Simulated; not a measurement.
# Mg12S11, PBE: a self-consistent calculation at fixed positions

Program: an electronic-structure code (development build), plane waves with its own PAW datasets. The cell is a crystal's, with a point defect. It was generated, and needn't be a real material.

## Input

Lengths are in Å, energies in eV and positions fractional. Keys for the starting density, mixing and convergence are left out.

```yaml
crystal:
  lattice:
    - [0.0, 5.26182518, 5.26182518]
    - [5.26182518, 0.0, 5.26182518]
    - [7.89273777, 7.89273777, 0.0]
  atoms:
    - { symbol: Mg, position: [0.0, 0.0, 0.0] }
    - { symbol: Mg, position: [0.0, 0.0, 0.333333333] }
    - { symbol: Mg, position: [0.0, 0.0, 0.666666667], spin: 0.1667 }
    - { symbol: Mg, position: [0.0, 0.5, 0.0], spin: 0.1667 }
    - { symbol: Mg, position: [0.0, 0.5, 0.333333333] }
    - { symbol: Mg, position: [0.0, 0.5, 0.666666667], spin: 0.1667 }
    - { symbol: Mg, position: [0.5, 0.0, 0.0], spin: 0.1667 }
    - { symbol: Mg, position: [0.5, 0.0, 0.333333333] }
    - { symbol: Mg, position: [0.5, 0.0, 0.666666667], spin: 0.1667 }
    - { symbol: Mg, position: [0.5, 0.5, 0.0], spin: 0.1667 }
    - { symbol: Mg, position: [0.5, 0.5, 0.333333333] }
    - { symbol: Mg, position: [0.5, 0.5, 0.666666667] }
    - { symbol: S, position: [0.25, 0.25, 0.166666667] }
    - { symbol: S, position: [0.25, 0.25, 0.5] }
    - { symbol: S, position: [0.25, 0.25, 0.833333333] }
    - { symbol: S, position: [0.25, 0.75, 0.166666667] }
    - { symbol: S, position: [0.25, 0.75, 0.5] }
    - { symbol: S, position: [0.25, 0.75, 0.833333333] }
    - { symbol: S, position: [0.75, 0.25, 0.166666667] }
    - { symbol: S, position: [0.75, 0.25, 0.5] }
    - { symbol: S, position: [0.75, 0.25, 0.833333333] }
    - { symbol: S, position: [0.75, 0.75, 0.166666667] }
    - { symbol: S, position: [0.75, 0.75, 0.5] }
kpoints:
  mp_grid: { grid: [3, 3, 2], shift: [0.5, 0.5, 0.0] }
magnetization:
  spin_polarized: true
scf:
  occupations: { method: fermi_dirac }
hamiltonian:
  pseudopotentials: { kind: paw }
  xc: pbe
basis:
  ecutwfc: 420
total_charge: 1
```

## Result

- Free energy: -33045.9955 eV per cell, -1436.7824 eV per atom (its zero depends on the PAW datasets)
- Energy extrapolated to zero smearing: -33045.9653 eV per cell
- Valence electrons: 185
- k-points at the start of the run: 8
- Spin: collinear, with every site's spin moment under 0.01 μB

Electrons near each atom are the smooth valence density's integral over a sphere (radii in Å: Mg 1.40, S 1.32). The spheres may overlap, only waves up to 11 Å⁻¹ are summed, and the values aren't ionic charges.

| Atom | Electrons |
|---|---|
| Mg 1 | 8.93 |
| Mg 2 | 8.93 |
| Mg 3 | 8.87 |
| Mg 4 | 8.87 |
| Mg 5 | 8.92 |
| Mg 6 | 8.87 |
| Mg 7 | 8.87 |
| Mg 8 | 8.92 |
| Mg 9 | 8.87 |
| Mg 10 | 8.87 |
| Mg 11 | 8.93 |
| Mg 12 | 8.93 |
| S 13 | 5.43 |
| S 14 | 5.43 |
| S 15 | 5.41 |
| S 16 | 5.42 |
| S 17 | 5.42 |
| S 18 | 5.41 |
| S 19 | 5.42 |
| S 20 | 5.42 |
| S 21 | 5.41 |
| S 22 | 5.41 |
| S 23 | 5.41 |

Long-wave Fourier components of the smooth valence density, as its integral over the cell times exp(-iG·r), in electrons:

| h k l | d, Å | Re | Im |
|---|---|---|---|
| 0 0 1 | 9.114 | -2.84 | -4.91 |
| 1 1 1 | 6.444 | 2.61 | 4.52 |
| 0 1 1 | 6.076 | 4.39 | -2.54 |
| 1 0 0 | 6.076 | 0.00 | -5.16 |
| 1 0 1 | 6.076 | 4.39 | -2.54 |
| 0 1 0 | 6.076 | 0.00 | -5.16 |
| 1 1 0 | 5.262 | 4.78 | 0.00 |
| 1 1 2 | 5.262 | -2.41 | 4.17 |
| 0 0 2 | 4.557 | 2.27 | -3.94 |
| 0 1 2 | 4.421 | 3.73 | 2.15 |
| 1 0 2 | 4.421 | 3.73 | 2.15 |
| 1 0 -1 | 4.421 | -3.69 | -2.13 |
| 0 1 -1 | 4.421 | -3.69 | -2.13 |
| 1 1 3 | 3.721 | -3.59 | 0.00 |

This state isn't known to be the ground state.
